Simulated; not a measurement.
# Na2Au2O4, a composed functional: a self-consistent calculation at fixed positions

Program: an electronic-structure code (development build), plane waves with its own PAW datasets. The cell matches entry 8101055 of the Crystallography Open Database, at 0.971 times its volume per atom.

## Input

Lengths are in Å, energies in eV and positions fractional. Keys for the starting density, mixing and convergence are left out.

```yaml
crystal:
  lattice:
    - [3.857539, 0.0, 0.0]
    - [1.92877, -5.630942, 0.0]
    - [0.0, 0.0, -5.629456]
  atoms:
    - { symbol: Na, position: [0.312, 0.376, 0.75] }
    - { symbol: Na, position: [0.688, 0.624, 0.25] }
    - { symbol: Au, position: [0.984, 0.032, 0.75] }
    - { symbol: Au, position: [0.016, 0.968, 0.25] }
    - { symbol: O, position: [0.118, 0.764, 0.0] }
    - { symbol: O, position: [0.882, 0.236, 0.5] }
    - { symbol: O, position: [0.882, 0.236, 0.0] }
    - { symbol: O, position: [0.118, 0.764, 0.5] }
kpoints:
  mp_grid: { grid: [5, 3, 3], shift: [0.0, 0.0, 0.5] }
magnetization:
  spin_polarized: false
scf:
  occupations: { method: fermi_dirac }
  lower_state_search: "off"
hamiltonian:
  pseudopotentials: { kind: paw }
  xc:
    exchange: { pbe: { weight: 1.0, kappa: 0.762, mu: 0.1362 } }
    correlation: pbe
basis:
  ecutwfc: 420
```

## Result

- Free energy: -31211.6885 eV per cell, -3901.4611 eV per atom (its zero depends on the PAW datasets)
- Energy extrapolated to zero smearing: -31211.6884 eV per cell
- Valence electrons: 80
- k-points at the start of the run: 16
- Spin: not polarised

Electrons near each atom are the smooth valence density's integral over a sphere (radii in Å: Na 1.40, Au 1.40, O 0.95). The spheres may overlap, only waves up to 11 Å⁻¹ are summed, and the values aren't ionic charges.

| Atom | Electrons |
|---|---|
| Na 1 | 8.34 |
| Na 2 | 8.34 |
| Au 3 | 18.83 |
| Au 4 | 18.83 |
| O 5 | 5.75 |
| O 6 | 5.75 |
| O 7 | 5.75 |
| O 8 | 5.75 |

Long-wave Fourier components of the smooth valence density, as its integral over the cell times exp(-iG·r), in electrons:

| h k l | d, Å | Re | Im |
|---|---|---|---|
| 0 1 0 | 5.631 | 22.3 | 0.00 |
| 0 1 1 | 3.981 | 15.9 | 0.00 |
| 0 1 -1 | 3.981 | -15.9 | 0.00 |
| 1 0 0 | 3.649 | 35.5 | 0.00 |
| 1 1 0 | 3.649 | 35.5 | 0.00 |
| 1 0 1 | 3.062 | 10.1 | 0.00 |
| 1 0 -1 | 3.062 | -10.1 | 0.00 |
| 1 1 1 | 3.062 | -10.1 | 0.00 |
| 1 1 -1 | 3.062 | 10.1 | 0.00 |
| 0 2 0 | 2.816 | 3.38 | 0.00 |
| 0 0 2 | 2.815 | -17.7 | 0.00 |
| 1 2 0 | 2.690 | 21.5 | 0.00 |
| 1 -1 0 | 2.690 | 21.5 | 0.00 |
| 0 2 1 | 2.518 | -4.60 | 0.00 |

This state isn't known to be the ground state.
